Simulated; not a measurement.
# In3Er2Si2, a composed functional: a self-consistent calculation at fixed positions

Program: an electronic-structure code (development build), plane waves with its own PAW datasets. The cell is a known structure type with other elements put in, at an estimated volume. It was generated, and needn't be a real material.

## Input

Lengths are in Å, energies in eV and positions fractional. Keys for the starting density, mixing and convergence are left out.

```yaml
crystal:
  lattice:
    - [0.0, 4.356336, 0.0]
    - [5.467766, -2.178168, 0.0]
    - [1.318735, 0.0, -7.000655]
  atoms:
    - { symbol: In, position: [0.3052, 0.6104, 0.8659] }
    - { symbol: In, position: [0.6948, 0.3896, 0.1341] }
    - { symbol: Er, position: [0.61937, 0.23874, 0.67742] }
    - { symbol: Er, position: [0.38063, 0.76126, 0.32258] }
    - { symbol: Si, position: [0.0936, 0.1872, 0.3617] }
    - { symbol: Si, position: [0.9064, 0.8128, 0.6383] }
    - { symbol: In, position: [0.0, 0.0, 0.0] }
kpoints:
  mp_grid: { grid: [5, 4, 3], shift: [0.0, 0.5, 0.5] }
magnetization:
  spin_polarized: false
scf:
  occupations: { method: fermi_dirac, width: 0.0497 }
  lower_state_search: standard
hamiltonian:
  pseudopotentials: { kind: paw }
  xc: { exchange: r2scan, correlation: pbesol }
basis:
  ecutwfc: 500
```

## Result

- Free energy: -42363.2925 eV per cell, -6051.8989 eV per atom (its zero depends on the PAW datasets)
- Energy extrapolated to zero smearing: -42363.1258 eV per cell
- Valence electrons: 91
- k-points at the start of the run: 30
- Spin: not polarised

Electrons near each atom are the smooth valence density's integral over a sphere (radii in Å: In 1.40, Er 1.40, Si 1.40). The spheres may overlap, only waves up to 11 Å⁻¹ are summed, and the values aren't ionic charges.

| Atom | Electrons |
|---|---|
| In 1 | 11.49 |
| In 2 | 11.49 |
| Er 3 | 19.91 |
| Er 4 | 19.91 |
| Si 5 | 3.25 |
| Si 6 | 3.25 |
| In 7 | 11.48 |

Long-wave Fourier components of the smooth valence density, as its integral over the cell times exp(-iG·r), in electrons:

| h k l | d, Å | Re | Im |
|---|---|---|---|
| 0 0 1 | 7.001 | 5.18 | 0.00 |
| 0 1 0 | 5.373 | -0.99 | 0.00 |
| 0 1 1 | 4.704 | 16.7 | 0.00 |
| 1 0 0 | 4.037 | -18.5 | 0.00 |
| 1 -1 0 | 4.037 | -18.5 | 0.00 |
| 0 1 -1 | 3.926 | -20.8 | 0.00 |
| 1 0 1 | 3.608 | 4.44 | 0.00 |
| 1 -1 -1 | 3.608 | 4.44 | 0.00 |
| 0 0 2 | 3.500 | -13.3 | 0.00 |
| 1 0 -1 | 3.397 | 21.6 | 0.00 |
| 1 -1 1 | 3.397 | 21.6 | 0.00 |
| 0 1 2 | 3.218 | -23.7 | 0.00 |
| 1 1 0 | 2.767 | 36.0 | 0.00 |
| 1 -2 0 | 2.767 | 36.0 | 0.00 |

This state isn't known to be the ground state.
